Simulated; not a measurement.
# SnRb2I6, a composed functional: a self-consistent calculation at fixed positions

Program: an electronic-structure code (development build), plane waves with its own PAW datasets. The cell matches entry 1010052 of the Crystallography Open Database, at 1.008 times its volume per atom.

## Input

Lengths are in Å, energies in eV and positions fractional. Keys for the starting density, mixing and convergence are left out.

```yaml
crystal:
  lattice:
    - [0.0, 5.814374, 5.814374]
    - [5.814374, 0.0, 5.814374]
    - [5.814374, 5.814374, 0.0]
  atoms:
    - { symbol: Sn, position: [0.0, 0.0, 0.0] }
    - { symbol: Rb, position: [0.25, 0.25, 0.25] }
    - { symbol: Rb, position: [0.75, 0.75, 0.75] }
    - { symbol: I, position: [0.755, 0.245, 0.245] }
    - { symbol: I, position: [0.245, 0.755, 0.245] }
    - { symbol: I, position: [0.245, 0.755, 0.755] }
    - { symbol: I, position: [0.755, 0.245, 0.755] }
    - { symbol: I, position: [0.245, 0.245, 0.755] }
    - { symbol: I, position: [0.755, 0.755, 0.245] }
kpoints:
  mp_grid: { grid: [3, 3, 3], shift: [0.0, 0.0, 0.0] }
magnetization:
  spin_polarized: false
scf:
  occupations: { method: fermi_dirac }
  lower_state_search: "off"
hamiltonian:
  pseudopotentials: { kind: paw }
  xc: { exchange: { slater: 0.89, rpw86: 0.11 }, correlation: pbe }
basis:
  ecutwfc: 420
```

## Result

- Free energy: -56101.9869 eV per cell, -6233.5541 eV per atom (its zero depends on the PAW datasets)
- Energy extrapolated to zero smearing: -56101.9698 eV per cell
- Valence electrons: 134
- k-points at the start of the run: 4
- Spin: not polarised

Electrons near each atom are the smooth valence density's integral over a sphere (radii in Å: Sn 1.40, Rb 1.40, I 1.40). The spheres may overlap, only waves up to 11 Å⁻¹ are summed, and the values aren't ionic charges.

| Atom | Electrons |
|---|---|
| Sn 1 | 12.17 |
| Rb 2 | 7.41 |
| Rb 3 | 7.41 |
| I 4 | 15.05 |
| I 5 | 15.05 |
| I 6 | 15.05 |
| I 7 | 15.05 |
| I 8 | 15.05 |
| I 9 | 15.05 |

Long-wave Fourier components of the smooth valence density, as its integral over the cell times exp(-iG·r), in electrons:

| h k l | d, Å | Re | Im |
|---|---|---|---|
| 0 0 1 | 6.714 | 15.0 | 0.00 |
| 0 1 0 | 6.714 | 15.0 | 0.00 |
| 1 0 0 | 6.714 | 15.0 | 0.00 |
| 1 1 1 | 6.714 | 15.0 | 0.00 |
| 0 1 1 | 5.814 | 26.9 | 0.00 |
| 1 0 1 | 5.814 | 26.9 | 0.00 |
| 1 1 0 | 5.814 | 26.9 | 0.00 |
| 0 1 -1 | 4.111 | -3.93 | 0.00 |
| 1 0 -1 | 4.111 | -3.93 | 0.00 |
| 1 1 2 | 4.111 | -3.93 | 0.00 |
| 1 2 1 | 4.111 | -3.93 | 0.00 |
| 1 -1 0 | 4.111 | -3.93 | 0.00 |
| 2 1 1 | 4.111 | -3.93 | 0.00 |
| 0 2 1 | 3.506 | 8.35 | 0.00 |

This state isn't known to be the ground state.
